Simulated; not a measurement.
# Be, r2SCAN: a self-consistent calculation at fixed positions

Program: an electronic-structure code (development build), plane waves with its own PAW datasets. The system is an isolated atom, molecule or cluster in a periodic box.

## Input

Lengths are in Å, energies in eV and positions fractional. Keys for the starting density, mixing and convergence are left out.

```yaml
crystal:
  lattice:
    - [11.50679, 0.0, 0.0]
    - [0.0, 8.972828, 0.0]
    - [0.0, 0.0, 10.831756]
  atoms:
    - { symbol: Be, position: [0.397324, 0.995644, 0.095261] }
kpoints:
  mp_grid: { grid: [1, 1, 1], shift: [0.0, 0.0, 0.0] }
magnetization:
  spin_polarized: false
scf:
  occupations: { method: fermi_dirac, width: 0.035 }
  lower_state_search: "off"
hamiltonian:
  pseudopotentials: { kind: paw }
  xc: r2scan
basis:
  ecutwfc: 500
```

## Result

- Free energy: -89.5401 eV per cell, -89.5401 eV per atom (its zero depends on the PAW datasets)
- Energy extrapolated to zero smearing: -89.5401 eV per cell
- Valence electrons: 2
- k-points at the start of the run: 1
- Spin: not polarised

Electrons near each atom are the smooth valence density's integral over a sphere (radii in Å: Be 1.31). The spheres may overlap, only waves up to 11 Å⁻¹ are summed, and the values aren't ionic charges.

| Atom | Electrons |
|---|---|
| Be 1 | 1.02 |

Long-wave Fourier components of the smooth valence density, as its integral over the cell times exp(-iG·r), in electrons:

| h k l | d, Å | Re | Im |
|---|---|---|---|
| 1 0 0 | 11.507 | -1.43 | -1.07 |
| 0 0 1 | 10.832 | 1.45 | -0.99 |
| 0 1 0 | 8.973 | 1.66 | 0.05 |
| 1 0 1 | 7.887 | -1.57 | -0.07 |
| 1 0 -1 | 7.887 | -0.51 | -1.49 |
| 1 1 0 | 7.076 | -1.16 | -0.93 |
| 1 -1 0 | 7.076 | -1.21 | -0.86 |
| 0 1 1 | 6.910 | 1.23 | -0.79 |
| 0 1 -1 | 6.910 | 1.19 | 0.86 |
| 1 1 1 | 5.924 | -1.31 | -0.10 |
| 1 1 -1 | 5.924 | -0.39 | -1.25 |
| 1 -1 1 | 5.924 | -1.31 | -0.03 |
| 1 -1 -1 | 5.924 | -0.46 | -1.23 |
| 2 0 0 | 5.753 | 0.35 | 1.23 |

This state isn't known to be the ground state.
